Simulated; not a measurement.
# Sr2Ir4, r2SCAN: a self-consistent calculation at fixed positions

Program: an electronic-structure code (development build), plane waves with its own PAW datasets. The cell is strained, with displaced atoms. It was generated, and needn't be a real material.

## Input

Lengths are in Å, energies in eV and positions fractional. Keys for the starting density, mixing and convergence are left out.

```yaml
crystal:
  lattice:
    - [-0.173831, 3.765694, 3.799006]
    - [3.774295, -0.132728, 3.757903]
    - [3.734489, 3.684785, -0.092922]
  atoms:
    - { symbol: Sr, position: [0.987658, 0.972345, 0.016753] }
    - { symbol: Sr, position: [0.289074, 0.222761, 0.2272] }
    - { symbol: Ir, position: [0.647234, 0.63615, 0.642594] }
    - { symbol: Ir, position: [0.162365, 0.595625, 0.634895] }
    - { symbol: Ir, position: [0.611718, 0.664545, 0.086891] }
    - { symbol: Ir, position: [0.625634, 0.098958, 0.615599] }
kpoints:
  mp_grid: { grid: [4, 4, 4], shift: [0.0, 0.0, 0.5] }
magnetization:
  spin_polarized: false
scf:
  occupations: { method: fermi_dirac }
  lower_state_search: "off"
hamiltonian:
  pseudopotentials: { kind: paw }
  xc: r2scan
basis:
  ecutwfc: 500
```

## Result

- Free energy: -54905.5609 eV per cell, -9150.9268 eV per atom (its zero depends on the PAW datasets)
- Energy extrapolated to zero smearing: -54905.4895 eV per cell
- Valence electrons: 88
- k-points at the start of the run: 32
- Spin: not polarised

Electrons near each atom are the smooth valence density's integral over a sphere (radii in Å: Sr 1.40, Ir 1.40). The spheres may overlap, only waves up to 11 Å⁻¹ are summed, and the values aren't ionic charges.

| Atom | Electrons |
|---|---|
| Sr 1 | 8.28 |
| Sr 2 | 8.28 |
| Ir 3 | 16.39 |
| Ir 4 | 16.06 |
| Ir 5 | 16.33 |
| Ir 6 | 16.29 |

Long-wave Fourier components of the smooth valence density, as its integral over the cell times exp(-iG·r), in electrons:

| h k l | d, Å | Re | Im |
|---|---|---|---|
| 1 0 0 | 4.522 | -15.4 | 11.2 |
| 0 1 0 | 4.459 | -7.77 | 15.6 |
| 0 0 1 | 4.396 | -7.89 | 14.7 |
| 1 1 1 | 4.256 | -7.95 | -15.5 |
| 0 1 1 | 3.835 | -2.98 | -1.46 |
| 1 1 0 | 3.823 | -6.03 | 2.26 |
| 1 0 1 | 3.787 | -2.58 | -0.27 |
| 1 -1 0 | 2.774 | 8.26 | 5.63 |
| 1 0 -1 | 2.757 | 7.93 | 1.42 |
| 0 1 -1 | 2.711 | 8.56 | 7.05 |
| 2 1 1 | 2.670 | 8.80 | 10.4 |
| 1 2 1 | 2.661 | 8.51 | 1.39 |
| 1 1 2 | 2.622 | 8.16 | 2.77 |
| 1 -1 -1 | 2.366 | 18.1 | 10.1 |

This state isn't known to be the ground state.
